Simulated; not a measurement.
# Ba2Zn2P2F2, r2SCAN0: a self-consistent calculation at fixed positions

Program: an electronic-structure code (development build), plane waves with its own PAW datasets. The cell is strained, with displaced atoms. It was generated, and needn't be a real material.

## Input

Lengths are in Å, energies in eV and positions fractional. Keys for the starting density, mixing and convergence are left out.

```yaml
crystal:
  lattice:
    - [4.273638, 0.053252, 0.073296]
    - [0.053252, 4.086911, -0.069054]
    - [0.166778, -0.157126, 9.60284]
  atoms:
    - { symbol: Ba, position: [0.228683, 0.25058, 0.333278] }
    - { symbol: Ba, position: [0.73133, 0.739369, 0.671026] }
    - { symbol: Zn, position: [0.230007, 0.753877, 0.004295] }
    - { symbol: Zn, position: [0.738109, 0.246811, 0.998422] }
    - { symbol: P, position: [0.742793, 0.775752, 0.145786] }
    - { symbol: P, position: [0.262992, 0.23873, 0.848202] }
    - { symbol: F, position: [0.246354, 0.751644, 0.501272] }
    - { symbol: F, position: [0.751776, 0.236645, 0.505003] }
kpoints:
  mp_grid: { grid: [3, 3, 1], shift: [0, 0, 0] }
magnetization:
  spin_polarized: false
scf:
  occupations: { method: fermi_dirac }
hamiltonian:
  pseudopotentials: { kind: paw }
  xc: r2scan0
basis:
  ecutwfc: 500
```

## Result

The hybrid ran on the mesh above. Its free energy and density were then corrected to a 4×5×2 mesh, by adding the change that an r2SCAN run showed between the two meshes.

- Free energy: -21725.3485 eV per cell, -2715.6686 eV per atom (its zero depends on the PAW datasets)
- Valence electrons: 68
- k-points at the start of the run: 5
- Spin: not polarised

Electrons near each atom are the smooth valence density's integral over a sphere (radii in Å: Ba 1.40, Zn 1.40, P 1.39, F 0.96). The spheres may overlap, only waves up to 11 Å⁻¹ are summed, and the values aren't ionic charges.

| Atom | Electrons |
|---|---|
| Ba 1 | 7.34 |
| Ba 2 | 7.35 |
| Zn 3 | 11.25 |
| Zn 4 | 11.26 |
| P 5 | 4.59 |
| P 6 | 4.56 |
| F 7 | 6.77 |
| F 8 | 6.77 |

Long-wave Fourier components of the smooth valence density, as its integral over the cell times exp(-iG·r), in electrons:

| h k l | d, Å | Re | Im |
|---|---|---|---|
| 0 0 1 | 9.594 | 6.09 | 0.32 |
| 0 0 2 | 4.797 | 24.7 | -0.77 |
| 1 0 0 | 4.271 | 0.38 | 0.08 |
| 0 1 0 | 4.084 | 1.38 | -0.02 |
| 1 0 1 | 3.954 | -4.59 | -1.00 |
| 1 0 -1 | 3.852 | 4.47 | 1.47 |
| 0 1 -1 | 3.805 | 3.94 | 0.62 |
| 0 1 1 | 3.713 | -3.09 | -0.31 |
| 1 0 2 | 3.247 | 11.1 | 0.68 |
| 0 0 3 | 3.198 | 9.60 | -0.29 |
| 0 1 -2 | 3.163 | -9.70 | 0.02 |
| 1 0 -2 | 3.135 | -9.03 | -0.62 |
| 0 1 2 | 3.059 | 10.9 | -0.03 |
| 1 1 0 | 2.991 | 17.5 | 1.33 |

This state isn't known to be the ground state.
